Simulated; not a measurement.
# HRb2Cl6, a composed functional: a self-consistent calculation at fixed positions

Program: an electronic-structure code (development build), plane waves with its own PAW datasets. The cell is a known structure type with other elements put in, at an estimated volume. It was generated, and needn't be a real material.

## Input

Lengths are in Å, energies in eV and positions fractional. Keys for the starting density, mixing and convergence are left out.

```yaml
crystal:
  lattice:
    - [0.0, 5.031791, 5.031791]
    - [5.031791, 0.0, 5.031791]
    - [5.031791, 5.031791, 0.0]
  atoms:
    - { symbol: H, position: [0.0, 0.0, 0.0] }
    - { symbol: Rb, position: [0.25, 0.25, 0.25] }
    - { symbol: Rb, position: [0.75, 0.75, 0.75] }
    - { symbol: Cl, position: [0.2312, 0.7688, 0.7688] }
    - { symbol: Cl, position: [0.7688, 0.2312, 0.7688] }
    - { symbol: Cl, position: [0.7688, 0.2312, 0.2312] }
    - { symbol: Cl, position: [0.2312, 0.7688, 0.2312] }
    - { symbol: Cl, position: [0.7688, 0.7688, 0.2312] }
    - { symbol: Cl, position: [0.2312, 0.2312, 0.7688] }
kpoints:
  mp_grid: { grid: [3, 3, 3], shift: [0.0, 0.0, 0.0] }
magnetization:
  spin_polarized: false
scf:
  occupations: { method: cold, width: 0.0303 }
  lower_state_search: "off"
hamiltonian:
  pseudopotentials: { kind: paw }
  xc: { exchange: r2scan, correlation: pbe }
basis:
  ecutwfc: 500
```

## Result

- Free energy: -13077.3805 eV per cell, -1453.0423 eV per atom (its zero depends on the PAW datasets)
- Energy extrapolated to zero smearing: -13077.3792 eV per cell
- Valence electrons: 61
- k-points at the start of the run: 4
- Spin: not polarised

Electrons near each atom are the smooth valence density's integral over a sphere (radii in Å: H 0.66, Rb 1.40, Cl 1.28). The spheres may overlap, only waves up to 11 Å⁻¹ are summed, and the values aren't ionic charges.

| Atom | Electrons |
|---|---|
| H 1 | 0.30 |
| Rb 2 | 7.45 |
| Rb 3 | 7.45 |
| Cl 4 | 6.02 |
| Cl 5 | 6.02 |
| Cl 6 | 6.02 |
| Cl 7 | 6.02 |
| Cl 8 | 6.02 |
| Cl 9 | 6.02 |

Long-wave Fourier components of the smooth valence density, as its integral over the cell times exp(-iG·r), in electrons:

| h k l | d, Å | Re | Im |
|---|---|---|---|
| 0 0 1 | 5.810 | 4.86 | 0.00 |
| 0 1 0 | 5.810 | 4.86 | 0.00 |
| 1 0 0 | 5.810 | 4.86 | 0.00 |
| 1 1 1 | 5.810 | 4.86 | 0.00 |
| 0 1 1 | 5.032 | -0.95 | 0.00 |
| 1 0 1 | 5.032 | -0.95 | 0.00 |
| 1 1 0 | 5.032 | -0.95 | 0.00 |
| 0 1 -1 | 3.558 | 2.48 | 0.00 |
| 1 0 -1 | 3.558 | 2.48 | 0.00 |
| 1 1 2 | 3.558 | 2.48 | 0.00 |
| 1 2 1 | 3.558 | 2.48 | 0.00 |
| 1 -1 0 | 3.558 | 2.48 | 0.00 |
| 2 1 1 | 3.558 | 2.48 | 0.00 |
| 0 1 2 | 3.034 | -0.39 | 0.00 |

This state isn't known to be the ground state.
